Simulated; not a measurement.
# Si2SmPt2, PBE: a self-consistent calculation at fixed positions

Program: an electronic-structure code (development build), plane waves with its own PAW datasets. The cell is a known structure type with other elements put in, then strained and with its atoms displaced. It was generated, and needn't be a real material.

## Input

Lengths are in Å, energies in eV and positions fractional. Keys for the starting density, mixing and convergence are left out.

```yaml
crystal:
  lattice:
    - [-0.004372, 4.14308, 0.009807]
    - [4.017828, -0.004372, -0.023564]
    - [2.036938, 2.056781, -5.204765]
  atoms:
    - { symbol: Si, position: [0.349861, 0.397216, 0.268439] }
    - { symbol: Si, position: [0.592648, 0.622393, 0.771661] }
    - { symbol: Sm, position: [0.0003, 0.016544, 0.998695] }
    - { symbol: Pt, position: [0.72004, 0.210209, 0.542422] }
    - { symbol: Pt, position: [0.217694, 0.755671, 0.501525] }
kpoints:
  mp_grid: { grid: [5, 5, 4], shift: [0.5, 0.0, 0.5] }
magnetization:
  spin_polarized: false
scf:
  occupations: { method: fermi_dirac }
  lower_state_search: "off"
hamiltonian:
  pseudopotentials: { kind: paw }
  xc: pbe
basis:
  ecutwfc: 420
```

## Result

- Free energy: -34562.2226 eV per cell, -6912.4445 eV per atom (its zero depends on the PAW datasets)
- Energy extrapolated to zero smearing: -34561.8080 eV per cell
- Valence electrons: 60
- k-points at the start of the run: 50
- Spin: not polarised

Electrons near each atom are the smooth valence density's integral over a sphere (radii in Å: Si 1.40, Sm 1.40, Pt 1.40). The spheres may overlap, only waves up to 11 Å⁻¹ are summed, and the values aren't ionic charges.

| Atom | Electrons |
|---|---|
| Si 1 | 3.86 |
| Si 2 | 3.97 |
| Sm 3 | 13.73 |
| Pt 4 | 17.33 |
| Pt 5 | 17.32 |

Long-wave Fourier components of the smooth valence density, as its integral over the cell times exp(-iG·r), in electrons:

| h k l | d, Å | Re | Im |
|---|---|---|---|
| 0 0 1 | 5.198 | -16.9 | 4.21 |
| 1 0 0 | 3.855 | 8.21 | -0.48 |
| 1 0 1 | 3.842 | 4.52 | -0.30 |
| 0 1 1 | 3.762 | 7.77 | -0.56 |
| 0 1 0 | 3.733 | 11.4 | -0.52 |
| 1 -1 0 | 2.887 | -10.6 | -0.49 |
| 1 1 1 | 2.881 | -10.5 | -4.30 |
| 1 0 -1 | 2.664 | 10.8 | 0.98 |
| 1 0 2 | 2.652 | 13.6 | -0.37 |
| 0 1 2 | 2.639 | 6.29 | -0.61 |
| 0 1 -1 | 2.609 | 3.28 | -2.04 |
| 0 0 2 | 2.599 | 23.4 | -4.44 |
| 1 -1 -1 | 2.537 | 24.7 | 4.68 |
| 1 1 2 | 2.525 | 24.9 | -0.10 |

This state isn't known to be the ground state.
